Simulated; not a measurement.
# TiO2Li, PBE0: a self-consistent calculation at fixed positions

Program: an electronic-structure code (development build), plane waves with its own PAW datasets. The cell is a known structure type with other elements put in, at an estimated volume. It was generated, and needn't be a real material.

## Input

Lengths are in Å, energies in eV and positions fractional. Keys for the starting density, mixing and convergence are left out.

```yaml
crystal:
  lattice:
    - [2.89823713, 0.0, 0.0]
    - [-1.44911907, 2.50995303, 0.0]
    - [-1.44911907, 0.83665101, 5.03023389]
  atoms:
    - { symbol: Ti, position: [0.5, 0.5, 0.5], spin: 1.0 }
    - { symbol: O, position: [0.2418, 0.7582, 0.7254] }
    - { symbol: O, position: [0.7582, 0.2418, 0.2746] }
    - { symbol: Li, position: [0.0, 0.0, 0.0] }
kpoints:
  mp_grid: { grid: [7, 7, 4], shift: [0, 0, 0] }
magnetization:
  spin_polarized: true
scf:
  occupations: { method: fermi_dirac }
hamiltonian:
  pseudopotentials: { kind: paw }
  xc: pbe0
basis:
  ecutwfc: 420
```

## Result

- Free energy: -3844.4200 eV per cell, -961.1050 eV per atom (its zero depends on the PAW datasets)
- Energy extrapolated to zero smearing: -3844.4200 eV per cell
- Valence electrons: 27
- k-points at the start of the run: 60
- Spin: collinear
- Total spin moment of the cell: about 1.0 μB

Electrons near each atom are the smooth valence density's integral over a sphere (radii in Å: Ti 1.40, O 0.95, Li 1.40). The spheres may overlap, only waves up to 11 Å⁻¹ are summed, and the values aren't ionic charges. The spin moments are the program's own, from other spheres that don't overlap.

| Atom | Electrons | Spin moment, μB |
|---|---|---|
| Ti 1 | 11.82 | 0.66 |
| O 2 | 5.82 | 0.03 |
| O 3 | 5.82 | 0.03 |
| Li 4 | 3.16 | 0.00 |

Long-wave Fourier components of the smooth valence density, as its integral over the cell times exp(-iG·r), in electrons:

| h k l | d, Å | Re | Im |
|---|---|---|---|
| 0 0 1 | 5.030 | -8.97 | 0.00 |
| 0 0 2 | 2.515 | 0.38 | 0.00 |
| 1 -1 -1 | 2.476 | -4.04 | 0.00 |
| 0 1 0 | 2.476 | -3.98 | 0.00 |
| 1 0 0 | 2.476 | -4.04 | 0.00 |
| 0 1 1 | 2.382 | -0.05 | 0.00 |
| 1 0 -1 | 2.382 | 0.08 | 0.00 |
| 1 -1 0 | 2.382 | 0.08 | 0.00 |
| 1 0 1 | 2.090 | 13.0 | 0.00 |
| 1 -1 -2 | 2.090 | 13.0 | 0.00 |
| 0 1 -1 | 2.090 | 13.0 | 0.00 |
| 0 1 2 | 1.930 | -1.54 | 0.00 |
| 1 0 -2 | 1.930 | -1.73 | 0.00 |
| 1 -1 1 | 1.930 | -1.73 | 0.00 |

This state isn't known to be the ground state. A hybrid can settle in a wrong state on a partly filled d or f shell, so these values are doubtful.
